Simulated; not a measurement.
# TbB2Co3, PBE: a self-consistent calculation at fixed positions

Program: an electronic-structure code (development build), plane waves with its own PAW datasets. The cell is a known structure type with other elements put in, at an estimated volume. It was generated, and needn't be a real material.

## Input

Lengths are in Å, energies in eV and positions fractional. Keys for the starting density, mixing and convergence are left out.

```yaml
crystal:
  lattice:
    - [2.492633, 4.317365, 0.0]
    - [-2.492633, 4.317365, 0.0]
    - [0.0, 0.0, 2.985855]
  atoms:
    - { symbol: Tb, position: [0.0, 0.0, 0.0] }
    - { symbol: B, position: [0.3333, 0.3334, 0.0] }
    - { symbol: B, position: [0.6666, 0.6667, 0.0] }
    - { symbol: Co, position: [0.5, 0.5, 0.5] }
    - { symbol: Co, position: [0.5, 0.0, 0.5] }
    - { symbol: Co, position: [0.0, 0.5, 0.5] }
kpoints:
  mp_grid: { grid: [4, 4, 6], shift: [0.0, 0.0, 0.0] }
magnetization:
  spin_polarized: false
scf:
  occupations: { method: fermi_dirac }
  lower_state_search: "off"
hamiltonian:
  pseudopotentials: { kind: paw }
  xc: pbe
basis:
  ecutwfc: 420
```

## Result

- Free energy: -25631.7512 eV per cell, -4271.9585 eV per atom (its zero depends on the PAW datasets)
- Energy extrapolated to zero smearing: -25631.3342 eV per cell
- Valence electrons: 76
- k-points at the start of the run: 28
- Spin: not polarised

Electrons near each atom are the smooth valence density's integral over a sphere (radii in Å: Tb 1.40, B 1.15, Co 1.39). The spheres may overlap, only waves up to 11 Å⁻¹ are summed, and the values aren't ionic charges.

| Atom | Electrons |
|---|---|
| Tb 1 | 17.02 |
| B 2 | 3.08 |
| B 3 | 3.08 |
| Co 4 | 17.45 |
| Co 5 | 17.45 |
| Co 6 | 17.45 |

Long-wave Fourier components of the smooth valence density, as its integral over the cell times exp(-iG·r), in electrons:

| h k l | d, Å | Re | Im |
|---|---|---|---|
| 0 1 0 | 4.317 | -2.05 | 0.00 |
| 1 0 0 | 4.317 | -2.05 | 0.00 |
| 1 1 0 | 4.317 | -2.04 | 0.00 |
| 0 0 1 | 2.986 | -23.4 | 0.00 |
| 1 -1 0 | 2.493 | 0.38 | 0.00 |
| 1 2 0 | 2.493 | 0.38 | 0.00 |
| 2 1 0 | 2.493 | 0.38 | 0.00 |
| 0 1 1 | 2.456 | 20.0 | 0.00 |
| 0 1 -1 | 2.456 | 20.0 | 0.00 |
| 1 0 1 | 2.456 | 20.0 | 0.00 |
| 1 0 -1 | 2.456 | 20.0 | 0.00 |
| 1 1 1 | 2.456 | 20.0 | 0.00 |
| 1 1 -1 | 2.456 | 20.0 | 0.00 |
| 0 2 0 | 2.159 | 38.2 | 0.00 |

This state isn't known to be the ground state.
